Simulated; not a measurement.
# Hg2O7N2F2, a composed functional: a self-consistent calculation at fixed positions

Program: an electronic-structure code (development build), plane waves with its own PAW datasets. The cell is a known structure type with other elements put in, at an estimated volume. It was generated, and needn't be a real material.

## Input

Lengths are in Å, energies in eV and positions fractional. Keys for the starting density, mixing and convergence are left out.

```yaml
crystal:
  lattice:
    - [-5.085817, 0.0, 0.0]
    - [0.0, 0.0, 4.827708]
    - [0.0, 7.405254, 2.413854]
  atoms:
    - { symbol: Hg, position: [0.0, 0.11948, 0.75804] }
    - { symbol: Hg, position: [0.0, 0.87752, 0.24196] }
    - { symbol: O, position: [0.5, 0.2883, 0.7654] }
    - { symbol: O, position: [0.5, 0.0537, 0.2346] }
    - { symbol: O, position: [0.2881, 0.6774, 0.6252] }
    - { symbol: O, position: [0.7119, 0.3026, 0.3748] }
    - { symbol: O, position: [0.7119, 0.6774, 0.6252] }
    - { symbol: O, position: [0.2881, 0.3026, 0.3748] }
    - { symbol: "N", position: [0.5, 0.5503, 0.6754] }
    - { symbol: "N", position: [0.5, 0.2257, 0.3246] }
    - { symbol: F, position: [0.746, 0.768, 0.0] }
    - { symbol: F, position: [0.254, 0.768, 0.0] }
    - { symbol: O, position: [0.0, 0.282, 0.0] }
kpoints:
  mp_grid: { grid: [4, 4, 3], shift: [0.0, 0.0, 0.0] }
magnetization:
  spin_polarized: false
scf:
  occupations: { method: fermi_dirac, width: 0.0899 }
  lower_state_search: "off"
hamiltonian:
  pseudopotentials: { kind: paw }
  xc: { exchange: { rpw86: 0.47, b88: 0.53 }, correlation: pbe }
basis:
  ecutwfc: 420
```

## Result

- Free energy: -34119.2428 eV per cell, -2624.5571 eV per atom (its zero depends on the PAW datasets)
- Energy extrapolated to zero smearing: -34119.0819 eV per cell
- Valence electrons: 106
- k-points at the start of the run: 21
- Spin: not polarised

Electrons near each atom are the smooth valence density's integral over a sphere (radii in Å: Hg 1.40, O 0.95, N 1.02, F 0.96). The spheres may overlap, only waves up to 11 Å⁻¹ are summed, and the values aren't ionic charges.

| Atom | Electrons |
|---|---|
| Hg 1 | 18.20 |
| Hg 2 | 18.20 |
| O 3 | 5.94 |
| O 4 | 5.94 |
| O 5 | 5.96 |
| O 6 | 5.96 |
| O 7 | 5.96 |
| O 8 | 5.96 |
| N 9 | 6.85 |
| N 10 | 6.85 |
| F 11 | 6.51 |
| F 12 | 6.51 |
| O 13 | 5.27 |

Long-wave Fourier components of the smooth valence density, as its integral over the cell times exp(-iG·r), in electrons:

| h k l | d, Å | Re | Im |
|---|---|---|---|
| 0 0 1 | 7.405 | 2.18 | 0.00 |
| 1 0 0 | 5.086 | 14.2 | 0.00 |
| 0 1 0 | 4.590 | 16.0 | -2.29 |
| 0 1 1 | 4.590 | 16.0 | -2.29 |
| 1 0 1 | 4.192 | 12.1 | 0.00 |
| 1 0 -1 | 4.192 | 12.1 | 0.00 |
| 0 0 2 | 3.703 | -25.3 | 0.00 |
| 0 1 2 | 3.452 | 2.20 | 17.1 |
| 0 1 -1 | 3.452 | 2.20 | 17.1 |
| 1 1 0 | 3.408 | 19.6 | 3.66 |
| 1 1 1 | 3.408 | 19.6 | 3.66 |
| 1 -1 0 | 3.408 | 19.6 | -3.66 |
| 1 -1 -1 | 3.408 | 19.6 | -3.66 |
| 1 0 2 | 2.993 | -8.84 | 0.00 |

This state isn't known to be the ground state.
